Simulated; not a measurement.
# Cl6Cs2Ti2, r2SCAN with spin-orbit coupling: a self-consistent calculation at fixed positions

Program: an electronic-structure code (development build), plane waves with its own PAW datasets. The cell is a known structure type with other elements put in, then strained and with its atoms displaced. It was generated, and needn't be a real material.

## Input

Lengths are in Å, energies in eV and positions fractional. Keys for the starting density, mixing and convergence are left out.

```yaml
crystal:
  lattice:
    - [3.603289, 6.300153, -0.066158]
    - [-3.75504, 6.387766, -0.011619]
    - [-0.045448, -0.03742, 6.029175]
  atoms:
    - { symbol: Cl, position: [0.174817, 0.129424, 0.253119] }
    - { symbol: Cl, position: [0.877917, 0.30741, 0.759769] }
    - { symbol: Cl, position: [0.679198, 0.160686, 0.254168] }
    - { symbol: Cl, position: [0.83392, 0.855374, 0.725321] }
    - { symbol: Cl, position: [0.165882, 0.694372, 0.262805] }
    - { symbol: Cl, position: [0.29164, 0.861635, 0.758505] }
    - { symbol: Cs, position: [0.339111, 0.342757, 0.734604] }
    - { symbol: Cs, position: [0.676611, 0.658811, 0.235321] }
    - { symbol: Ti, position: [0.966944, 0.016174, 0.975403] }
    - { symbol: Ti, position: [0.971989, 0.023389, 0.487987] }
kpoints:
  mp_grid: { grid: [3, 3, 3], shift: [0.5, 0.0, 0.0] }
magnetization:
  noncollinear: true
  spin_orbit: true
scf:
  occupations: { method: fermi_dirac }
hamiltonian:
  pseudopotentials: { kind: paw_fr }
  xc: r2scan
basis:
  ecutwfc: 500
```

## Result

- Free energy: -22871.2524 eV per cell, -2287.1252 eV per atom (its zero depends on the PAW datasets)
- Energy extrapolated to zero smearing: -22871.0735 eV per cell
- Valence electrons: 84
- k-points at the start of the run: 14
- Spin: spinor wavefunctions, with every site's spin moment under 0.01 μB

Electrons near each atom are the smooth valence density's integral over a sphere (radii in Å: Cl 1.28, Cs 1.40, Ti 1.40). The spheres may overlap, only waves up to 11 Å⁻¹ are summed, and the values aren't ionic charges.

| Atom | Electrons |
|---|---|
| Cl 1 | 6.28 |
| Cl 2 | 6.34 |
| Cl 3 | 6.34 |
| Cl 4 | 6.33 |
| Cl 5 | 6.26 |
| Cl 6 | 6.29 |
| Cs 7 | 6.68 |
| Cs 8 | 6.67 |
| Ti 9 | 10.99 |
| Ti 10 | 11.03 |

Long-wave Fourier components of the smooth valence density, as its integral over the cell times exp(-iG·r), in electrons:

| h k l | d, Å | Re | Im |
|---|---|---|---|
| 0 1 0 | 6.431 | 24.2 | -2.62 |
| 1 1 0 | 6.342 | 23.2 | 0.87 |
| 1 0 0 | 6.298 | 22.9 | 2.61 |
| 0 0 1 | 6.028 | -1.13 | 0.73 |
| 0 1 1 | 4.413 | 1.81 | 1.17 |
| 1 0 -1 | 4.397 | -1.87 | -1.73 |
| 1 1 -1 | 4.397 | 1.67 | -1.80 |
| 0 1 -1 | 4.383 | -2.67 | -0.53 |
| 1 1 1 | 4.342 | -1.40 | -1.74 |
| 1 0 1 | 4.314 | 0.74 | 3.11 |
| 1 2 0 | 3.704 | 17.0 | -1.17 |
| 1 -1 0 | 3.678 | 16.0 | 3.98 |
| 2 1 0 | 3.628 | 15.3 | 0.12 |
| 0 2 0 | 3.215 | 2.86 | -3.54 |

A later search on this cell and these settings reached a state 115 meV per atom lower, so the state above isn't the ground state.
